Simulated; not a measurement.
# PrCu, PBE: a self-consistent calculation at fixed positions

Program: an electronic-structure code (development build), plane waves with its own PAW datasets. The cell is a crystal's, with a point defect. It was generated, and needn't be a real material.

## Input

Lengths are in Å, energies in eV and positions fractional. Keys for the starting density, mixing and convergence are left out.

```yaml
crystal:
  lattice:
    - [3.621634, 0.066234, 0.025358]
    - [0.066234, 3.647076, -0.018185]
    - [0.025358, -0.018185, 3.657882]
  atoms:
    - { symbol: Pr, position: [0.475152, 0.41372, 0.51776] }
    - { symbol: Cu, position: [0.059199, 0.963016, 0.931842] }
kpoints:
  mp_grid: { grid: [5, 5, 5], shift: [0.0, 0.0, 0.0] }
magnetization:
  spin_polarized: false
scf:
  occupations: { method: fermi_dirac }
  lower_state_search: "off"
hamiltonian:
  pseudopotentials: { kind: paw }
  xc: pbe
basis:
  ecutwfc: 420
```

## Result

- Free energy: -13559.1783 eV per cell, -6779.5891 eV per atom (its zero depends on the PAW datasets)
- Energy extrapolated to zero smearing: -13558.9584 eV per cell
- Valence electrons: 32
- k-points at the start of the run: 63
- Spin: not polarised

Electrons near each atom are the smooth valence density's integral over a sphere (radii in Å: Pr 1.40, Cu 1.40). The spheres may overlap, only waves up to 11 Å⁻¹ are summed, and the values aren't ionic charges.

| Atom | Electrons |
|---|---|
| Pr 1 | 10.44 |
| Cu 2 | 18.42 |

Long-wave Fourier components of the smooth valence density, as its integral over the cell times exp(-iG·r), in electrons:

| h k l | d, Å | Re | Im |
|---|---|---|---|
| 0 0 1 | 3.658 | 7.30 | 7.38 |
| 0 1 0 | 3.645 | 9.29 | -0.04 |
| 1 0 0 | 3.620 | 7.72 | -6.84 |
| 1 1 0 | 2.617 | 16.8 | 0.98 |
| 0 1 -1 | 2.595 | 16.7 | 0.05 |
| 1 0 1 | 2.591 | 17.9 | 0.96 |
| 0 1 1 | 2.569 | 14.5 | 10.1 |
| 1 0 -1 | 2.555 | 13.4 | -8.47 |
| 1 -1 0 | 2.523 | 14.8 | -9.13 |
| 1 1 1 | 2.131 | 8.85 | 1.70 |
| 1 1 -1 | 2.125 | 7.86 | -8.54 |
| 1 -1 1 | 2.093 | 8.99 | -0.68 |
| 1 -1 -1 | 2.060 | 3.26 | -9.18 |
| 0 0 2 | 1.829 | 8.57 | 7.55 |

This state isn't known to be the ground state.
